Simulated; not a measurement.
# V2Si4, a composed functional: a self-consistent calculation at fixed positions

Program: an electronic-structure code (development build), plane waves with its own PAW datasets. The cell is a known structure type with other elements put in, at an estimated volume. It was generated, and needn't be a real material.

## Input

Lengths are in Å, energies in eV and positions fractional. Keys for the starting density, mixing and convergence are left out.

```yaml
crystal:
  lattice:
    - [4.126335, 0.0, 0.0]
    - [-2.063167, 3.573512, 0.0]
    - [0.0, 0.0, 6.633679]
  atoms:
    - { symbol: V, position: [0.0, 0.0, 0.25] }
    - { symbol: V, position: [0.0, 0.0, 0.75] }
    - { symbol: Si, position: [0.3333, 0.6667, 0.45] }
    - { symbol: Si, position: [0.6666, 0.3333, 0.95] }
    - { symbol: Si, position: [0.3333, 0.6667, 0.05] }
    - { symbol: Si, position: [0.6667, 0.3334, 0.55] }
kpoints:
  mp_grid: { grid: [5, 5, 3], shift: [0.0, 0.0, 0.0] }
magnetization:
  spin_polarized: false
scf:
  occupations: { method: fermi_dirac }
  lower_state_search: "off"
hamiltonian:
  pseudopotentials: { kind: paw }
  xc: { exchange: { rpbe: 0.84, rpw86: 0.16 }, correlation: lda }
basis:
  ecutwfc: 420
```

## Result

- Free energy: -8502.4954 eV per cell, -1417.0826 eV per atom (its zero depends on the PAW datasets)
- Energy extrapolated to zero smearing: -8502.3646 eV per cell
- Valence electrons: 42
- k-points at the start of the run: 24
- Spin: not polarised

Electrons near each atom are the smooth valence density's integral over a sphere (radii in Å: V 1.40, Si 1.40). The spheres may overlap, only waves up to 11 Å⁻¹ are summed, and the values aren't ionic charges.

| Atom | Electrons |
|---|---|
| V 1 | 11.99 |
| V 2 | 11.99 |
| Si 3 | 3.49 |
| Si 4 | 3.49 |
| Si 5 | 3.49 |
| Si 6 | 3.49 |

Long-wave Fourier components of the smooth valence density, as its integral over the cell times exp(-iG·r), in electrons:

| h k l | d, Å | Re | Im |
|---|---|---|---|
| 0 1 0 | 3.574 | 15.4 | 0.00 |
| 1 0 0 | 3.574 | 15.4 | 0.00 |
| 1 -1 0 | 3.574 | 15.4 | 0.00 |
| 0 0 2 | 3.317 | -13.4 | 0.00 |
| 0 1 1 | 3.146 | 1.40 | 0.00 |
| 0 1 -1 | 3.146 | -1.40 | 0.00 |
| 1 0 1 | 3.146 | -1.40 | 0.00 |
| 1 0 -1 | 3.146 | 1.40 | 0.00 |
| 1 -1 1 | 3.146 | 1.40 | 0.00 |
| 1 -1 -1 | 3.146 | -1.40 | 0.00 |
| 0 1 2 | 2.431 | -14.8 | 0.00 |
| 0 1 -2 | 2.431 | -14.8 | 0.00 |
| 1 0 2 | 2.431 | -14.8 | 0.00 |
| 1 0 -2 | 2.431 | -14.8 | 0.00 |

This state isn't known to be the ground state.
